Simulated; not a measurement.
# Ho2, PBE: a self-consistent calculation at fixed positions

Program: an electronic-structure code (development build), plane waves with its own PAW datasets. The cell is a known structure type with other elements put in, then strained and with its atoms displaced. It was generated, and needn't be a real material.

## Input

Lengths are in Å, energies in eV and positions fractional. Keys for the starting density, mixing and convergence are left out.

```yaml
crystal:
  lattice:
    - [1.746126, 3.118141, 0.04845]
    - [-1.739083, 3.114075, -0.007152]
    - [0.087461, 0.037506, 5.645464]
  atoms:
    - { symbol: Ho, position: [0.441143, 0.228357, 0.23323] }
    - { symbol: Ho, position: [0.616241, 0.740678, 0.718523] }
kpoints:
  mp_grid: { grid: [6, 6, 3], shift: [0.0, 0.0, 0.0] }
magnetization:
  spin_polarized: false
scf:
  occupations: { method: fermi_dirac }
  lower_state_search: "off"
hamiltonian:
  pseudopotentials: { kind: paw }
  xc: pbe
basis:
  ecutwfc: 420
```

## Result

- Free energy: -22633.9716 eV per cell, -11316.9858 eV per atom (its zero depends on the PAW datasets)
- Energy extrapolated to zero smearing: -22633.3281 eV per cell
- Valence electrons: 42
- k-points at the start of the run: 56
- Spin: not polarised

Electrons near each atom are the smooth valence density's integral over a sphere (radii in Å: Ho 1.40). The spheres may overlap, only waves up to 11 Å⁻¹ are summed, and the values aren't ionic charges.

| Atom | Electrons |
|---|---|
| Ho 1 | 19.00 |
| Ho 2 | 19.00 |

Long-wave Fourier components of the smooth valence density, as its integral over the cell times exp(-iG·r), in electrons:

| h k l | d, Å | Re | Im |
|---|---|---|---|
| 0 0 1 | 5.643 | -1.67 | -0.26 |
| 1 1 0 | 3.116 | -15.4 | 1.28 |
| 1 0 0 | 3.043 | -22.9 | 4.18 |
| 0 1 0 | 3.038 | 1.08 | 0.11 |
| 0 0 2 | 2.821 | -24.6 | -7.70 |
| 1 1 1 | 2.743 | 21.8 | 1.49 |
| 1 0 1 | 2.717 | -12.2 | 0.35 |
| 1 1 -1 | 2.713 | -19.8 | 4.73 |
| 0 1 -1 | 2.699 | 25.0 | -1.36 |
| 0 1 1 | 2.652 | -24.1 | -6.11 |
| 1 0 -1 | 2.642 | 13.2 | -4.53 |
| 1 1 2 | 2.105 | 9.37 | 2.10 |
| 1 0 2 | 2.105 | 18.0 | 2.22 |
| 0 1 -2 | 2.090 | -2.53 | 0.53 |

This state isn't known to be the ground state.
